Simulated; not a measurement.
# Am2O4, PBE +U: a self-consistent calculation at fixed positions

Program: an electronic-structure code (development build), plane waves with its own PAW datasets. The cell is a known structure type with other elements put in, at an estimated volume. It was generated, and needn't be a real material.

## Input

Lengths are in Å, energies in eV and positions fractional. Keys for the starting density, mixing and convergence are left out.

```yaml
crystal:
  lattice:
    - [2.73484456, 2.73484456, 0.0]
    - [-2.73484456, 2.73484456, 0.0]
    - [0.0, 0.0, 5.46968912]
  atoms:
    - { symbol: Am, position: [0.0, 0.0, 0.0], spin: 5.0 }
    - { symbol: Am, position: [0.5, 0.5, 0.5], spin: 5.0 }
    - { symbol: O, position: [0.5, 0.0, 0.25] }
    - { symbol: O, position: [0.0, 0.5, 0.75] }
    - { symbol: O, position: [0.5, 0.0, 0.75] }
    - { symbol: O, position: [0.0, 0.5, 0.25] }
kpoints:
  mp_grid: { grid: [5, 5, 4], shift: [0.0, 0.0, 0.5] }
magnetization:
  spin_polarized: true
scf:
  occupations: { method: fermi_dirac }
hamiltonian:
  pseudopotentials: { kind: paw }
  xc: pbe
  hubbard:
    projectors: all-electron-ortho-atomic
    sites: [{ species: Am, l: f, u_eff: 4.77 }]
basis:
  ecutwfc: 420
```

## Result

- Free energy: -33503.1821 eV per cell, -5583.8637 eV per atom (its zero depends on the PAW datasets)
- Energy extrapolated to zero smearing: -33503.1287 eV per cell
- Valence electrons: 58
- k-points at the start of the run: 12
- Spin: collinear
- Total spin moment of the cell: about 10.0 μB

Electrons near each atom are the smooth valence density's integral over a sphere (radii in Å: Am 1.40, O 0.95). The spheres may overlap, only waves up to 11 Å⁻¹ are summed, and the values aren't ionic charges. The spin moments are the program's own, from other spheres that don't overlap.

| Atom | Electrons | Spin moment, μB |
|---|---|---|
| Am 1 | 14.37 | 5.20 |
| Am 2 | 14.37 | 5.20 |
| O 3 | 5.65 | -0.37 |
| O 4 | 5.65 | -0.37 |
| O 5 | 5.65 | -0.37 |
| O 6 | 5.65 | -0.37 |

Long-wave Fourier components of the smooth valence density, as the integral over the cell of the density times exp(-iG·r), in electrons:

| h k l | d, Å | Re | Im |
|---|---|---|---|
| 0 1 1 | 3.158 | 18.2 | 0.00 |
| 0 1 -1 | 3.158 | 18.2 | 0.00 |
| 1 0 1 | 3.158 | 18.2 | 0.00 |
| 1 0 -1 | 3.158 | 18.2 | 0.00 |
| 0 0 2 | 2.735 | -1.56 | 0.00 |
| 1 1 0 | 2.735 | -1.56 | 0.00 |
| 1 -1 0 | 2.735 | -1.56 | 0.00 |
| 0 2 0 | 1.934 | 20.0 | 0.00 |
| 1 1 2 | 1.934 | 20.0 | 0.00 |
| 1 1 -2 | 1.934 | 20.0 | 0.00 |
| 1 -1 2 | 1.934 | 20.0 | 0.00 |
| 1 -1 -2 | 1.934 | 20.0 | 0.00 |
| 2 0 0 | 1.934 | 20.0 | 0.00 |
| 1 2 1 | 1.649 | 5.66 | 0.00 |

This state isn't known to be the ground state. An open f shell has many self-consistent states, and a run often ends in a higher one.
